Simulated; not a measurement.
# Ba3Hg2As4, PBE with spin-orbit coupling: a self-consistent calculation at fixed positions

Program: an electronic-structure code (development build), plane waves with its own PAW datasets. The cell is a known structure type with other elements put in, then strained and with its atoms displaced. It was generated, and needn't be a real material.

## Input

Lengths are in Å, energies in eV and positions fractional. Keys for the starting density, mixing and convergence are left out.

```yaml
crystal:
  lattice:
    - [0.016883, 4.557166, -0.011118]
    - [8.352802, -2.247274, 0.055552]
    - [2.673923, 0.026465, -6.705204]
  atoms:
    - { symbol: Ba, position: [0.13273, 0.274031, 0.424541] }
    - { symbol: Ba, position: [0.843191, 0.702497, 0.568419] }
    - { symbol: Ba, position: [0.031418, 0.994535, 0.991603] }
    - { symbol: Hg, position: [0.324853, 0.65762, 0.966944] }
    - { symbol: Hg, position: [0.646859, 0.331993, 0.04652] }
    - { symbol: As, position: [0.215698, 0.423938, 0.791183] }
    - { symbol: As, position: [0.806526, 0.556845, 0.186095] }
    - { symbol: As, position: [0.516282, 0.988508, 0.669283] }
    - { symbol: As, position: [0.539212, 0.996368, 0.330509] }
kpoints:
  mp_grid: { grid: [4, 3, 3], shift: [0.0, 0.5, 0.0] }
magnetization:
  noncollinear: true
  spin_orbit: true
scf:
  occupations: { method: fermi_dirac }
hamiltonian:
  pseudopotentials: { kind: paw_fr }
  xc: pbe
basis:
  ecutwfc: 420
```

## Result

- Free energy: -65002.5613 eV per cell, -7222.5068 eV per atom (its zero depends on the PAW datasets)
- Energy extrapolated to zero smearing: -65002.5374 eV per cell
- Valence electrons: 130
- k-points at the start of the run: 19
- Spin: spinor wavefunctions, with every site's spin moment under 0.01 μB

Electrons near each atom are the smooth valence density's integral over a sphere (radii in Å: Ba 1.40, Hg 1.40, As 1.40). The spheres may overlap, only waves up to 11 Å⁻¹ are summed, and the values aren't ionic charges.

| Atom | Electrons |
|---|---|
| Ba 1 | 7.41 |
| Ba 2 | 7.39 |
| Ba 3 | 7.39 |
| Hg 4 | 18.67 |
| Hg 5 | 18.70 |
| As 6 | 14.05 |
| As 7 | 14.20 |
| As 8 | 14.11 |
| As 9 | 14.10 |

Long-wave Fourier components of the smooth valence density, as its integral over the cell times exp(-iG·r), in electrons:

| h k l | d, Å | Re | Im |
|---|---|---|---|
| 0 1 0 | 7.785 | -12.3 | -0.85 |
| 0 0 1 | 6.721 | 24.2 | -0.71 |
| 0 1 1 | 6.364 | -32.8 | 0.20 |
| 1 0 0 | 4.380 | -21.2 | 1.66 |
| 1 -1 0 | 4.367 | -21.9 | 2.90 |
| 0 1 -1 | 4.361 | -24.4 | -0.75 |
| 0 2 1 | 4.074 | -15.1 | -1.13 |
| 0 2 0 | 3.893 | 21.2 | 2.22 |
| 1 0 1 | 3.864 | 22.8 | -4.20 |
| 1 -1 -1 | 3.837 | 21.8 | -8.67 |
| 0 1 2 | 3.600 | -4.60 | 6.46 |
| 1 -1 1 | 3.509 | -24.5 | -2.47 |
| 1 0 -1 | 3.501 | -26.4 | -2.91 |
| 1 1 0 | 3.433 | -11.7 | 4.36 |

This state isn't known to be the ground state.
